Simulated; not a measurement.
# Ti2N2Br2, a composed functional: a self-consistent calculation at fixed positions

Program: an electronic-structure code (development build), plane waves with its own PAW datasets. The cell is strained, with displaced atoms. It was generated, and needn't be a real material.

## Input

Lengths are in Å, energies in eV and positions fractional. Keys for the starting density, mixing and convergence are left out.

```yaml
crystal:
  lattice:
    - [3.825718, 0.004404, -0.115907]
    - [0.003755, 3.369708, -0.02543]
    - [-0.245922, -0.063266, 8.313457]
  atoms:
    - { symbol: Ti, position: [0.995678, 0.486236, 0.099074], spin: 1.0 }
    - { symbol: Ti, position: [0.494534, 0.992502, 0.93885], spin: 1.0 }
    - { symbol: "N", position: [0.005018, 0.004071, 0.940639] }
    - { symbol: "N", position: [0.508411, 0.483699, 0.063168] }
    - { symbol: Br, position: [0.017819, 0.016215, 0.329373] }
    - { symbol: Br, position: [0.49503, 0.466671, 0.685563] }
kpoints:
  mp_grid: { grid: [3, 3, 1], shift: [0, 0, 0] }
magnetization:
  spin_polarized: true
scf:
  occupations: { method: fermi_dirac }
hamiltonian:
  pseudopotentials: { kind: paw }
  xc:
    exchange: pbe
    correlation: pbe
    exx: { coeff: 0.283, omega: 0.272 }
basis:
  ecutwfc: 420
```

## Result

The hybrid ran on the mesh above. Its free energy and density were then corrected to a 5×5×2 mesh, by adding the change that a PBE run showed between the two meshes.

- Free energy: -11344.3884 eV per cell, -1890.7314 eV per atom (its zero depends on the PAW datasets)
- Valence electrons: 48
- k-points at the start of the run: 5
- Spin: collinear, with every site's spin moment under 0.01 μB

Electrons near each atom are the smooth valence density's integral over a sphere (radii in Å: Ti 1.40, N 1.02, Br 1.40). The spheres may overlap, only waves up to 11 Å⁻¹ are summed, and the values aren't ionic charges.

| Atom | Electrons |
|---|---|
| Ti 1 | 11.57 |
| Ti 2 | 11.85 |
| N 3 | 5.04 |
| N 4 | 5.17 |
| Br 5 | 6.15 |
| Br 6 | 6.10 |

Long-wave Fourier components of the smooth valence density, as the integral over the cell of the density times exp(-iG·r), in electrons:

| h k l | d, Å | Re | Im |
|---|---|---|---|
| 0 0 1 | 8.302 | 22.5 | -2.05 |
| 0 0 2 | 4.151 | 9.62 | -1.91 |
| 1 0 0 | 3.821 | -0.04 | -0.52 |
| 1 0 -1 | 3.552 | -1.28 | 11.6 |
| 1 0 1 | 3.394 | -1.01 | -10.6 |
| 0 1 0 | 3.369 | 0.07 | -1.90 |
| 0 1 -1 | 3.139 | 0.94 | -4.43 |
| 0 1 1 | 3.106 | 0.33 | 3.97 |
| 1 0 -2 | 2.899 | -3.04 | 2.83 |
| 0 0 3 | 2.767 | 8.24 | -1.05 |
| 1 0 2 | 2.731 | -1.52 | -2.73 |
| 0 1 -2 | 2.635 | 4.01 | -17.9 |
| 0 1 2 | 2.597 | 1.87 | 17.9 |
| 1 1 0 | 2.529 | -2.55 | -1.19 |

This state isn't known to be the ground state. A hybrid can settle in a wrong state on a partly filled d or f shell, so these values are doubtful.
